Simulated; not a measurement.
# Ge16Li16, a composed functional: a self-consistent calculation at fixed positions

Program: an electronic-structure code (development build), plane waves with its own PAW datasets. The cell is strained, with displaced atoms. It was generated, and needn't be a real material.

## Input

Lengths are in Å, energies in eV and positions fractional. Keys for the starting density, mixing and convergence are left out.

```yaml
crystal:
  lattice:
    - [-4.831205, 4.730407, 8.532341]
    - [4.742737, -4.727052, 2.792445]
    - [4.902007, 4.842088, -2.867117]
  atoms:
    - { symbol: Ge, position: [0.288729, 0.459965, 0.043922] }
    - { symbol: Ge, position: [0.770468, 0.945497, 0.075805] }
    - { symbol: Ge, position: [0.119987, 0.569651, 0.20198] }
    - { symbol: Ge, position: [0.659429, 0.065377, 0.178488] }
    - { symbol: Ge, position: [0.064017, 0.423188, 0.402716] }
    - { symbol: Ge, position: [0.591649, 0.943792, 0.433643] }
    - { symbol: Ge, position: [0.995038, 0.060783, 0.350965] }
    - { symbol: Ge, position: [0.488299, 0.574853, 0.305409] }
    - { symbol: Ge, position: [0.222563, 0.054625, 0.904898] }
    - { symbol: Ge, position: [0.727527, 0.576083, 0.927302] }
    - { symbol: Ge, position: [0.361707, 0.92542, 0.852158] }
    - { symbol: Ge, position: [0.910778, 0.473545, 0.916942] }
    - { symbol: Ge, position: [0.443184, 0.09617, 0.55917] }
    - { symbol: Ge, position: [0.887829, 0.547242, 0.580145] }
    - { symbol: Ge, position: [0.047828, 0.967755, 0.664931] }
    - { symbol: Ge, position: [0.511938, 0.427558, 0.673573] }
    - { symbol: Li, position: [0.444729, 0.685722, 0.935305] }
    - { symbol: Li, position: [0.977542, 0.159863, 0.946358] }
    - { symbol: Li, position: [0.314187, 0.907196, 0.207116] }
    - { symbol: Li, position: [0.832295, 0.37474, 0.238492] }
    - { symbol: Li, position: [0.358121, 0.64673, 0.593877] }
    - { symbol: Li, position: [0.850971, 0.105712, 0.523944] }
    - { symbol: Li, position: [0.268826, 0.217921, 0.32507] }
    - { symbol: Li, position: [0.718015, 0.710146, 0.264895] }
    - { symbol: Li, position: [0.004079, 0.800121, 0.061532] }
    - { symbol: Li, position: [0.505971, 0.287617, 0.061439] }
    - { symbol: Li, position: [0.191413, 0.627437, 0.804301] }
    - { symbol: Li, position: [0.661042, 0.163707, 0.799389] }
    - { symbol: Li, position: [0.148595, 0.820487, 0.427094] }
    - { symbol: Li, position: [0.651891, 0.36365, 0.483851] }
    - { symbol: Li, position: [0.246656, 0.269224, 0.646] }
    - { symbol: Li, position: [0.732883, 0.828807, 0.67597] }
kpoints:
  mp_grid: { grid: [2, 3, 3], shift: [0.0, 0.0, 0.5] }
magnetization:
  spin_polarized: false
scf:
  occupations: { method: gaussian, width: 0.1639 }
  lower_state_search: "off"
hamiltonian:
  pseudopotentials: { kind: paw }
  xc: { exchange: b88, correlation: none }
basis:
  ecutwfc: 420
```

## Result

- Free energy: -71442.3659 eV per cell, -2232.5739 eV per atom (its zero depends on the PAW datasets)
- Energy extrapolated to zero smearing: -71442.3264 eV per cell
- Valence electrons: 272
- k-points at the start of the run: 10
- Spin: not polarised

Electrons near each atom are the smooth valence density's integral over a sphere (radii in Å: Ge 1.40, Li 1.40). The spheres may overlap, only waves up to 11 Å⁻¹ are summed, and the values aren't ionic charges.

| Atom | Electrons |
|---|---|
| Ge 1 | 13.12 |
| Ge 2 | 13.65 |
| Ge 3 | 13.43 |
| Ge 4 | 13.62 |
| Ge 5 | 13.37 |
| Ge 6 | 13.19 |
| Ge 7 | 13.18 |
| Ge 8 | 13.13 |
| Ge 9 | 13.72 |
| Ge 10 | 13.19 |
| Ge 11 | 13.36 |
| Ge 12 | 13.23 |
| Ge 13 | 13.21 |
| Ge 14 | 12.86 |
| Ge 15 | 13.41 |
| Ge 16 | 13.19 |
| Li 17 | 2.98 |
| Li 18 | 2.61 |
| Li 19 | 2.75 |
| Li 20 | 3.01 |
| Li 21 | 2.75 |
| Li 22 | 2.96 |
| Li 23 | 2.66 |
| Li 24 | 2.87 |
| Li 25 | 2.94 |
| Li 26 | 2.73 |
| Li 27 | 2.90 |
| Li 28 | 2.78 |
| Li 29 | 3.04 |
| Li 30 | 2.86 |
| Li 31 | 2.74 |
| Li 32 | 2.72 |

Long-wave Fourier components of the smooth valence density, as its integral over the cell times exp(-iG·r), in electrons:

| h k l | d, Å | Re | Im |
|---|---|---|---|
| 1 0 0 | 9.749 | 1.13 | 1.03 |
| 1 0 -1 | 6.942 | -7.45 | 4.34 |
| 0 0 1 | 6.875 | 2.52 | -5.67 |
| 0 1 0 | 6.767 | 0.83 | -0.46 |
| 1 -1 0 | 6.712 | -5.90 | 0.30 |
| 0 1 -1 | 5.556 | -9.72 | 7.35 |
| 2 0 -1 | 4.916 | -34.5 | 16.6 |
| 2 0 0 | 4.875 | 14.9 | -3.92 |
| 1 1 -1 | 4.871 | -37.8 | -3.25 |
| 1 1 0 | 4.849 | -19.3 | -0.36 |
| 1 0 1 | 4.844 | 11.1 | -7.14 |
| 1 -1 -1 | 4.821 | -58.9 | -7.19 |
| 2 -1 0 | 4.789 | -9.89 | -3.70 |
| 1 -1 1 | 4.784 | 60.1 | 9.60 |

This state isn't known to be the ground state.
